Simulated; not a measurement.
# Y2Cu2P2O2, LDA +U: a self-consistent calculation at fixed positions

Program: an electronic-structure code (development build), plane waves with its own PAW datasets. The cell is a known structure type with other elements put in, then strained and with its atoms displaced. It was generated, and needn't be a real material.

## Input

Lengths are in Å, energies in eV and positions fractional. Keys for the starting density, mixing and convergence are left out.

```yaml
crystal:
  lattice:
    - [3.951145, 0.071392, 0.154005]
    - [0.071392, 3.703093, 0.01052]
    - [0.334961, 0.022881, 8.255997]
  atoms:
    - { symbol: "Y", position: [0.252913, 0.267597, 0.666188] }
    - { symbol: "Y", position: [0.756864, 0.738576, 0.339066] }
    - { symbol: Cu, position: [0.747296, 0.289334, 0.003153], spin: 1, spin_axis: [0.99915, -0.0176, 0.0373] }
    - { symbol: Cu, position: [0.23956, 0.717343, 0.980209], spin: 1, spin_axis: [-0.18196, 0.48543, 0.85513] }
    - { symbol: P, position: [0.230604, 0.271117, 0.169387] }
    - { symbol: P, position: [0.759985, 0.771986, 0.814692] }
    - { symbol: O, position: [0.75011, 0.302367, 0.502264] }
    - { symbol: O, position: [0.252101, 0.732761, 0.486318] }
kpoints:
  mp_grid: { grid: [5, 5, 3], shift: [0.5, 0.0, 0.5] }
magnetization:
  noncollinear: true
  spin_orbit: false
scf:
  occupations: { method: fermi_dirac }
hamiltonian:
  pseudopotentials: { kind: paw }
  xc: lda
  hubbard:
    projectors: all-electron-ortho-atomic
    sites: [{ species: Cu, l: d, u_eff: 4.08 }]
basis:
  ecutwfc: 420
```

## Result

- Free energy: -23171.8044 eV per cell, -2896.4756 eV per atom (its zero depends on the PAW datasets)
- Energy extrapolated to zero smearing: -23171.7391 eV per cell
- Valence electrons: 82
- k-points at the start of the run: 75
- Spin: spinor wavefunctions, with every site's spin moment under 0.01 μB

Electrons near each atom are the smooth valence density's integral over a sphere (radii in Å: Y 1.40, Cu 1.40, P 1.39, O 0.95). The spheres may overlap, only waves up to 11 Å⁻¹ are summed, and the values aren't ionic charges.

| Atom | Electrons |
|---|---|
| Y 1 | 8.91 |
| Y 2 | 9.03 |
| Cu 3 | 18.85 |
| Cu 4 | 18.88 |
| P 5 | 4.57 |
| P 6 | 4.58 |
| O 7 | 5.65 |
| O 8 | 5.63 |

Eigenvalues of the Hubbard occupation matrices (spin and orbital together):

- Cu 3 3d: 0.96 0.96 0.97 0.97 0.97 0.97 0.99 0.99 0.99 0.99
- Cu 4 3d: 0.96 0.96 0.97 0.97 0.97 0.97 0.99 0.99 0.99 0.99

Long-wave Fourier components of the smooth valence density, as its integral over the cell times exp(-iG·r), in electrons:

| h k l | d, Å | Re | Im |
|---|---|---|---|
| 0 0 1 | 8.237 | 18.5 | 1.84 |
| 0 0 2 | 4.118 | 32.5 | 4.01 |
| 1 0 0 | 3.940 | 1.46 | 0.06 |
| 0 1 0 | 3.701 | -10.5 | 0.42 |
| 1 0 1 | 3.669 | 9.14 | -0.60 |
| 1 0 -1 | 3.449 | -7.06 | 0.06 |
| 0 1 1 | 3.380 | 0.25 | -0.51 |
| 0 1 -1 | 3.372 | -8.73 | -0.62 |
| 1 0 2 | 2.967 | -6.52 | 0.96 |
| 0 1 2 | 2.757 | -23.0 | -0.26 |
| 1 1 0 | 2.749 | 23.1 | 0.36 |
| 0 1 -2 | 2.748 | 7.62 | 0.04 |
| 0 0 3 | 2.745 | 25.2 | 2.43 |
| 1 0 -2 | 2.740 | 6.02 | 0.14 |

This state isn't known to be the ground state.
